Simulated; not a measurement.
# Se2TlNi2, a composed functional: a self-consistent calculation at fixed positions

Program: an electronic-structure code (development build), plane waves with its own PAW datasets. The cell is strained, with displaced atoms. It was generated, and needn't be a real material.

## Input

Lengths are in Å, energies in eV and positions fractional. Keys for the starting density, mixing and convergence are left out.

```yaml
crystal:
  lattice:
    - [0.090546, 3.869684, -0.080685]
    - [4.102554, 0.090546, 0.096199]
    - [1.930614, 2.119291, -6.824437]
  atoms:
    - { symbol: Se, position: [0.343284, 0.389472, 0.275618] }
    - { symbol: Se, position: [0.658152, 0.645965, 0.721584] }
    - { symbol: Tl, position: [0.999217, 0.957347, 0.999167] }
    - { symbol: Ni, position: [0.754401, 0.264444, 0.482023] }
    - { symbol: Ni, position: [0.231327, 0.767239, 0.508244] }
kpoints:
  mp_grid: { grid: [3, 3, 2], shift: [0, 0, 0] }
magnetization:
  spin_polarized: false
scf:
  occupations: { method: gaussian, width: 0.0257 }
hamiltonian:
  pseudopotentials: { kind: paw }
  xc: { preset: r2scan0, exx: 0.167 }
basis:
  ecutwfc: 500
```

## Result

The hybrid ran on the mesh above. Its free energy and density were then corrected to a 5×5×3 mesh, by adding the change that an r2SCAN run showed between the two meshes.

- Free energy: -34098.9990 eV per cell, -6819.7998 eV per atom (its zero depends on the PAW datasets)
- Valence electrons: 81
- k-points at the start of the run: 10
- Spin: not polarised

Electrons near each atom are the smooth valence density's integral over a sphere (radii in Å: Se 1.40, Tl 1.40, Ni 1.38). The spheres may overlap, only waves up to 11 Å⁻¹ are summed, and the values aren't ionic charges.

| Atom | Electrons |
|---|---|
| Se 1 | 15.07 |
| Se 2 | 15.06 |
| Tl 3 | 11.15 |
| Ni 4 | 17.51 |
| Ni 5 | 17.52 |

Long-wave Fourier components of the smooth valence density, as the integral over the cell of the density times exp(-iG·r), in electrons:

| h k l | d, Å | Re | Im |
|---|---|---|---|
| 0 0 1 | 6.822 | -27.5 | -1.01 |
| 0 1 0 | 3.977 | -8.66 | 4.23 |
| 0 1 1 | 3.871 | -9.18 | 4.01 |
| 1 0 1 | 3.760 | -9.31 | 0.03 |
| 1 0 0 | 3.677 | -2.90 | 0.21 |
| 0 0 2 | 3.411 | 14.1 | 1.44 |
| 0 1 -1 | 3.121 | 27.3 | -0.62 |
| 1 0 2 | 3.009 | 21.7 | 0.07 |
| 0 1 2 | 2.972 | 30.5 | -0.11 |
| 1 0 -1 | 2.884 | 21.8 | -0.32 |
| 1 1 1 | 2.879 | 0.65 | 0.19 |
| 1 -1 0 | 2.747 | 0.34 | -3.21 |
| 1 1 0 | 2.655 | 27.0 | 0.74 |
| 1 1 2 | 2.650 | 29.0 | 2.07 |

This state isn't known to be the ground state. Spin polarisation was switched off, and a magnetic state may lie much lower.
